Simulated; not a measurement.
# Cl12Tb4, PBE: a self-consistent calculation at fixed positions

Program: an electronic-structure code (development build), plane waves with its own PAW datasets. The cell is a known structure type with other elements put in, at an estimated volume. It was generated, and needn't be a real material.

## Input

Lengths are in Å, energies in eV and positions fractional. Keys for the starting density, mixing and convergence are left out.

```yaml
crystal:
  lattice:
    - [7.982226, 0.0, 0.0]
    - [0.0, 8.51658, 0.0]
    - [0.0, 0.0, 5.372959]
  atoms:
    - { symbol: Cl, position: [0.522, 0.25, 0.584] }
    - { symbol: Cl, position: [0.978, 0.75, 0.084] }
    - { symbol: Cl, position: [0.022, 0.25, 0.916] }
    - { symbol: Cl, position: [0.478, 0.75, 0.416] }
    - { symbol: Tb, position: [0.368, 0.25, 0.061] }
    - { symbol: Tb, position: [0.132, 0.75, 0.561] }
    - { symbol: Tb, position: [0.868, 0.25, 0.439] }
    - { symbol: Tb, position: [0.632, 0.75, 0.939] }
    - { symbol: Cl, position: [0.165, 0.066, 0.384] }
    - { symbol: Cl, position: [0.335, 0.934, 0.884] }
    - { symbol: Cl, position: [0.665, 0.434, 0.116] }
    - { symbol: Cl, position: [0.835, 0.566, 0.616] }
    - { symbol: Cl, position: [0.835, 0.934, 0.616] }
    - { symbol: Cl, position: [0.665, 0.066, 0.116] }
    - { symbol: Cl, position: [0.335, 0.566, 0.884] }
    - { symbol: Cl, position: [0.165, 0.434, 0.384] }
kpoints:
  mp_grid: { grid: [3, 2, 4], shift: [0.5, 0.0, 0.5] }
magnetization:
  spin_polarized: false
scf:
  occupations: { method: gaussian, width: 0.0844 }
  lower_state_search: "off"
hamiltonian:
  pseudopotentials: { kind: paw }
  xc: pbe
basis:
  ecutwfc: 420
```

## Result

- Free energy: -52738.2268 eV per cell, -3296.1392 eV per atom (its zero depends on the PAW datasets)
- Energy extrapolated to zero smearing: -52738.0179 eV per cell
- Valence electrons: 160
- k-points at the start of the run: 8
- Spin: not polarised

Electrons near each atom are the smooth valence density's integral over a sphere (radii in Å: Cl 1.28, Tb 1.40). The spheres may overlap, only waves up to 11 Å⁻¹ are summed, and the values aren't ionic charges.

| Atom | Electrons |
|---|---|
| Cl 1 | 6.21 |
| Cl 2 | 6.21 |
| Cl 3 | 6.21 |
| Cl 4 | 6.21 |
| Tb 5 | 16.64 |
| Tb 6 | 16.64 |
| Tb 7 | 16.64 |
| Tb 8 | 16.64 |
| Cl 9 | 6.23 |
| Cl 10 | 6.23 |
| Cl 11 | 6.23 |
| Cl 12 | 6.23 |
| Cl 13 | 6.23 |
| Cl 14 | 6.23 |
| Cl 15 | 6.23 |
| Cl 16 | 6.23 |

Long-wave Fourier components of the smooth valence density, as its integral over the cell times exp(-iG·r), in electrons:

| h k l | d, Å | Re | Im |
|---|---|---|---|
| 0 1 1 | 4.544 | -22.5 | 0.00 |
| 0 1 -1 | 4.544 | 22.5 | 0.00 |
| 1 0 1 | 4.457 | -34.2 | 0.00 |
| 1 0 -1 | 4.457 | -34.2 | 0.00 |
| 0 2 0 | 4.258 | -49.7 | 0.00 |
| 2 0 0 | 3.991 | -4.66 | 0.00 |
| 1 1 1 | 3.949 | -29.9 | 0.00 |
| 1 1 -1 | 3.949 | -29.9 | 0.00 |
| 1 -1 1 | 3.949 | 29.9 | 0.00 |
| 1 -1 -1 | 3.949 | 29.9 | 0.00 |
| 2 1 0 | 3.614 | 34.7 | 0.00 |
| 2 -1 0 | 3.614 | -34.7 | 0.00 |
| 2 0 1 | 3.204 | 2.20 | 0.00 |
| 2 0 -1 | 3.204 | -2.20 | 0.00 |

A later search on this cell and these settings reached a state 11 meV per atom lower, so the state above isn't the ground state.
